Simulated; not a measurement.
# Sn2Zr2F12, r2SCAN: a self-consistent calculation at fixed positions

Program: an electronic-structure code (development build), plane waves with its own PAW datasets. The cell matches entry 1567866 of the Crystallography Open Database, at 0.988 times its volume per atom.

## Input

Lengths are in Å, energies in eV and positions fractional. Keys for the starting density, mixing and convergence are left out.

```yaml
crystal:
  lattice:
    - [6.584454, 0.0, 0.0]
    - [0.0, 5.228506, 0.0]
    - [-2.858973, 0.0, 6.349941]
  atoms:
    - { symbol: Sn, position: [0.75, 0.031, 0.25] }
    - { symbol: Sn, position: [0.25, 0.969, 0.75] }
    - { symbol: Zr, position: [0.75, 0.48265, 0.75] }
    - { symbol: Zr, position: [0.25, 0.51735, 0.25] }
    - { symbol: F, position: [0.6795, 0.205, 0.9173] }
    - { symbol: F, position: [0.8205, 0.205, 0.5827] }
    - { symbol: F, position: [0.3205, 0.795, 0.0827] }
    - { symbol: F, position: [0.1795, 0.795, 0.4173] }
    - { symbol: F, position: [0.9184, 0.6849, 0.0332] }
    - { symbol: F, position: [0.5816, 0.6849, 0.4668] }
    - { symbol: F, position: [0.0816, 0.3151, 0.9668] }
    - { symbol: F, position: [0.4184, 0.3151, 0.5332] }
    - { symbol: F, position: [0.5101, 0.6842, 0.8082] }
    - { symbol: F, position: [0.9899, 0.6842, 0.6918] }
    - { symbol: F, position: [0.4899, 0.3158, 0.1918] }
    - { symbol: F, position: [0.0101, 0.3158, 0.3082] }
kpoints:
  mp_grid: { grid: [3, 4, 3], shift: [0.5, 0.5, 0.5] }
magnetization:
  spin_polarized: false
scf:
  occupations: { method: fermi_dirac, width: 0.0583 }
  lower_state_search: "off"
hamiltonian:
  pseudopotentials: { kind: paw }
  xc: r2scan
basis:
  ecutwfc: 500
```

## Result

- Free energy: -30204.5282 eV per cell, -1887.7830 eV per atom (its zero depends on the PAW datasets)
- Energy extrapolated to zero smearing: -30204.5282 eV per cell
- Valence electrons: 136
- k-points at the start of the run: 10
- Spin: not polarised

Electrons near each atom are the smooth valence density's integral over a sphere (radii in Å: Sn 1.40, Zr 1.40, F 0.96). The spheres may overlap, only waves up to 11 Å⁻¹ are summed, and the values aren't ionic charges.

| Atom | Electrons |
|---|---|
| Sn 1 | 11.96 |
| Sn 2 | 11.96 |
| Zr 3 | 10.20 |
| Zr 4 | 10.20 |
| F 5 | 6.77 |
| F 6 | 6.77 |
| F 7 | 6.77 |
| F 8 | 6.77 |
| F 9 | 6.78 |
| F 10 | 6.78 |
| F 11 | 6.78 |
| F 12 | 6.78 |
| F 13 | 6.78 |
| F 14 | 6.78 |
| F 15 | 6.78 |
| F 16 | 6.78 |

Long-wave Fourier components of the smooth valence density, as its integral over the cell times exp(-iG·r), in electrons:

| h k l | d, Å | Re | Im |
|---|---|---|---|
| 1 0 -1 | 5.679 | 9.43 | 0.00 |
| 0 1 0 | 5.229 | -9.33 | 0.00 |
| 0 1 1 | 4.036 | -6.57 | 0.00 |
| 0 1 -1 | 4.036 | 6.57 | 0.00 |
| 1 1 0 | 3.943 | 13.9 | 0.00 |
| 1 -1 0 | 3.943 | -13.9 | 0.00 |
| 1 1 -1 | 3.847 | -36.9 | 0.00 |
| 1 -1 -1 | 3.847 | -36.9 | 0.00 |
| 1 0 1 | 3.674 | -1.93 | 0.00 |
| 0 0 2 | 3.175 | -13.7 | 0.00 |
| 1 1 1 | 3.006 | 17.7 | 0.00 |
| 1 -1 1 | 3.006 | 17.7 | 0.00 |
| 2 0 0 | 3.002 | -8.30 | 0.00 |
| 1 1 -2 | 2.881 | -15.0 | 0.00 |

This state isn't known to be the ground state.
